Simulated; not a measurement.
# Tl2Au2As2Se6, PBE: a self-consistent calculation at fixed positions

Program: an electronic-structure code (development build), plane waves with its own PAW datasets. The cell is a known structure type with other elements put in, then strained and with its atoms displaced. It was generated, and needn't be a real material.

## Input

Lengths are in Å, energies in eV and positions fractional. Keys for the starting density, mixing and convergence are left out.

```yaml
crystal:
  lattice:
    - [6.312788, 3.697854, 0.074651]
    - [6.302324, -3.679984, 0.00393]
    - [-2.047415, -3.76273, -7.540304]
  atoms:
    - { symbol: Tl, position: [0.059366, 0.255661, 0.767842] }
    - { symbol: Tl, position: [0.959486, 0.701713, 0.249654] }
    - { symbol: Au, position: [0.234513, 0.772481, 0.000959] }
    - { symbol: Au, position: [0.740069, 0.257238, 0.012285] }
    - { symbol: As, position: [0.363763, 0.039829, 0.345546] }
    - { symbol: As, position: [0.62884, 0.963145, 0.641034] }
    - { symbol: Se, position: [0.414974, 0.227822, 0.171022] }
    - { symbol: Se, position: [0.585842, 0.762439, 0.806519] }
    - { symbol: Se, position: [0.985681, 0.807899, 0.68561] }
    - { symbol: Se, position: [0.541756, 0.699217, 0.344264] }
    - { symbol: Se, position: [0.005051, 0.224331, 0.3249] }
    - { symbol: Se, position: [0.456217, 0.341786, 0.661326] }
kpoints:
  mp_grid: { grid: [3, 3, 3], shift: [0.5, 0.5, 0.0] }
magnetization:
  spin_polarized: false
scf:
  occupations: { method: gaussian, width: 0.0367 }
  lower_state_search: "off"
hamiltonian:
  pseudopotentials: { kind: paw }
  xc: pbe
basis:
  ecutwfc: 420
```

## Result

- Free energy: -91713.4454 eV per cell, -7642.7871 eV per atom (its zero depends on the PAW datasets)
- Energy extrapolated to zero smearing: -91713.4454 eV per cell
- Valence electrons: 190
- k-points at the start of the run: 14
- Spin: not polarised

Electrons near each atom are the smooth valence density's integral over a sphere (radii in Å: Tl 1.40, Au 1.40, As 1.40, Se 1.40). The spheres may overlap, only waves up to 11 Å⁻¹ are summed, and the values aren't ionic charges.

| Atom | Electrons |
|---|---|
| Tl 1 | 11.13 |
| Tl 2 | 11.10 |
| Au 3 | 17.72 |
| Au 4 | 17.72 |
| As 5 | 14.73 |
| As 6 | 14.65 |
| Se 7 | 14.98 |
| Se 8 | 15.00 |
| Se 9 | 15.26 |
| Se 10 | 15.13 |
| Se 11 | 15.15 |
| Se 12 | 14.89 |

Long-wave Fourier components of the smooth valence density, as its integral over the cell times exp(-iG·r), in electrons:

| h k l | d, Å | Re | Im |
|---|---|---|---|
| 0 0 1 | 7.491 | 3.16 | -0.60 |
| 1 0 -1 | 6.159 | 21.7 | -1.22 |
| 0 1 0 | 6.092 | 22.0 | 0.02 |
| 1 1 0 | 6.076 | -5.16 | -3.00 |
| 0 1 1 | 5.577 | -23.3 | -1.94 |
| 1 0 0 | 5.509 | -20.3 | -0.83 |
| 1 1 -1 | 5.496 | 53.2 | -4.09 |
| 1 0 -2 | 4.248 | -8.50 | -4.98 |
| 1 1 1 | 4.199 | 9.82 | 5.92 |
| 0 1 -1 | 4.175 | 6.34 | -3.83 |
| 0 0 2 | 3.745 | -37.3 | -1.96 |
| 0 1 2 | 3.701 | -18.5 | -2.98 |
| 1 -1 -1 | 3.688 | -11.9 | -18.5 |
| 2 1 -1 | 3.658 | -16.1 | 0.18 |

This state isn't known to be the ground state.
